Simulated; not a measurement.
# GeBr2, r2SCAN: a self-consistent calculation at fixed positions

Program: an electronic-structure code (development build), plane waves with its own PAW datasets. The cell is a known structure type with other elements put in, then strained and with its atoms displaced. It was generated, and needn't be a real material.

## Input

Lengths are in Å, energies in eV and positions fractional. Keys for the starting density, mixing and convergence are left out.

```yaml
crystal:
  lattice:
    - [1.828008, 3.168067, -0.013399]
    - [-1.83695, 3.173229, -0.01033]
    - [-0.005045, -0.022523, 6.034208]
  atoms:
    - { symbol: Ge, position: [0.994481, 0.98785, 0.994936] }
    - { symbol: Br, position: [0.335866, 0.351693, 0.25273] }
    - { symbol: Br, position: [0.672022, 0.654214, 0.750375] }
kpoints:
  mp_grid: { grid: [6, 6, 3], shift: [0.5, 0.0, 0.5] }
magnetization:
  spin_polarized: false
scf:
  occupations: { method: gaussian, width: 0.1138 }
  lower_state_search: "off"
hamiltonian:
  pseudopotentials: { kind: paw }
  xc: r2scan
basis:
  ecutwfc: 500
```

## Result

- Free energy: -9889.4513 eV per cell, -3296.4838 eV per atom (its zero depends on the PAW datasets)
- Energy extrapolated to zero smearing: -9889.4513 eV per cell
- Valence electrons: 28
- k-points at the start of the run: 54
- Spin: not polarised

Electrons near each atom are the smooth valence density's integral over a sphere (radii in Å: Ge 1.40, Br 1.40). The spheres may overlap, only waves up to 11 Å⁻¹ are summed, and the values aren't ionic charges.

| Atom | Electrons |
|---|---|
| Ge 1 | 12.85 |
| Br 2 | 6.20 |
| Br 3 | 6.23 |

Long-wave Fourier components of the smooth valence density, as its integral over the cell times exp(-iG·r), in electrons:

| h k l | d, Å | Re | Im |
|---|---|---|---|
| 0 0 1 | 6.034 | 12.3 | 0.37 |
| 0 1 0 | 3.177 | 6.20 | 0.81 |
| 1 1 0 | 3.171 | 7.17 | 1.18 |
| 1 0 0 | 3.169 | 6.79 | 0.41 |
| 0 0 2 | 3.017 | 3.86 | 0.73 |
| 1 1 -1 | 2.815 | 4.68 | 0.88 |
| 0 1 -1 | 2.814 | 13.4 | 0.36 |
| 1 0 -1 | 2.812 | 13.7 | -0.05 |
| 0 1 1 | 2.808 | 5.12 | 1.11 |
| 1 0 1 | 2.800 | 4.89 | 0.76 |
| 1 1 1 | 2.798 | 13.7 | 1.04 |
| 1 1 -2 | 2.194 | 8.85 | 0.34 |
| 1 0 -2 | 2.191 | 9.12 | -0.24 |
| 0 1 -2 | 2.190 | 9.33 | 0.09 |

This state isn't known to be the ground state.
